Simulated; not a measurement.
# C2La2Cs2Se6, LDA: a self-consistent calculation at fixed positions

Program: an electronic-structure code (development build), plane waves with its own PAW datasets. The cell is a known structure type with other elements put in, at an estimated volume. It was generated, and needn't be a real material.

## Input

Lengths are in Å, energies in eV and positions fractional. Keys for the starting density, mixing and convergence are left out.

```yaml
crystal:
  lattice:
    - [4.218235, 0.0, 0.0]
    - [2.109117, -7.538745, 0.0]
    - [0.0, 0.0, -10.933551]
  atoms:
    - { symbol: C, position: [0.45581, 0.08838, 0.75] }
    - { symbol: C, position: [0.54419, 0.91162, 0.25] }
    - { symbol: La, position: [0.0, 0.0, 0.0] }
    - { symbol: La, position: [0.0, 0.0, 0.5] }
    - { symbol: Cs, position: [0.74254, 0.51492, 0.75] }
    - { symbol: Cs, position: [0.25746, 0.48508, 0.25] }
    - { symbol: Se, position: [0.37349, 0.25302, 0.9474] }
    - { symbol: Se, position: [0.62651, 0.74698, 0.4474] }
    - { symbol: Se, position: [0.62651, 0.74698, 0.0526] }
    - { symbol: Se, position: [0.37349, 0.25302, 0.5526] }
    - { symbol: Se, position: [0.06187, 0.87626, 0.75] }
    - { symbol: Se, position: [0.93813, 0.12374, 0.25] }
kpoints:
  mp_grid: { grid: [5, 3, 2], shift: [0.5, 0.5, 0.0] }
magnetization:
  spin_polarized: false
scf:
  occupations: { method: gaussian, width: 0.215 }
  lower_state_search: "off"
hamiltonian:
  pseudopotentials: { kind: paw }
  xc: lda
basis:
  ecutwfc: 420
```

## Result

- Free energy: -55951.1312 eV per cell, -4662.5943 eV per atom (its zero depends on the PAW datasets)
- Energy extrapolated to zero smearing: -55951.1261 eV per cell
- Valence electrons: 144
- k-points at the start of the run: 16
- Spin: not polarised

Electrons near each atom are the smooth valence density's integral over a sphere (radii in Å: C 1.06, La 1.40, Cs 1.40, Se 1.40). The spheres may overlap, only waves up to 11 Å⁻¹ are summed, and the values aren't ionic charges.

| Atom | Electrons |
|---|---|
| C 1 | 3.00 |
| C 2 | 3.00 |
| La 3 | 8.25 |
| La 4 | 8.25 |
| Cs 5 | 6.68 |
| Cs 6 | 6.68 |
| Se 7 | 14.99 |
| Se 8 | 14.99 |
| Se 9 | 14.99 |
| Se 10 | 14.99 |
| Se 11 | 14.95 |
| Se 12 | 14.95 |

Long-wave Fourier components of the smooth valence density, as its integral over the cell times exp(-iG·r), in electrons:

| h k l | d, Å | Re | Im |
|---|---|---|---|
| 0 1 0 | 7.539 | 29.8 | 0.00 |
| 0 1 1 | 6.206 | 0.94 | 0.00 |
| 0 1 -1 | 6.206 | -0.94 | 0.00 |
| 0 0 2 | 5.467 | 13.0 | 0.00 |
| 0 1 2 | 4.426 | -1.21 | 0.00 |
| 0 1 -2 | 4.426 | -1.21 | 0.00 |
| 1 1 0 | 4.062 | -6.08 | 0.00 |
| 1 0 0 | 4.062 | -6.08 | 0.00 |
| 1 1 1 | 3.808 | -13.6 | 0.00 |
| 1 1 -1 | 3.808 | 13.6 | 0.00 |
| 1 0 1 | 3.808 | 13.6 | 0.00 |
| 1 0 -1 | 3.808 | -13.6 | 0.00 |
| 0 2 0 | 3.769 | -27.1 | 0.00 |
| 0 2 1 | 3.563 | -18.7 | 0.00 |

This state isn't known to be the ground state.
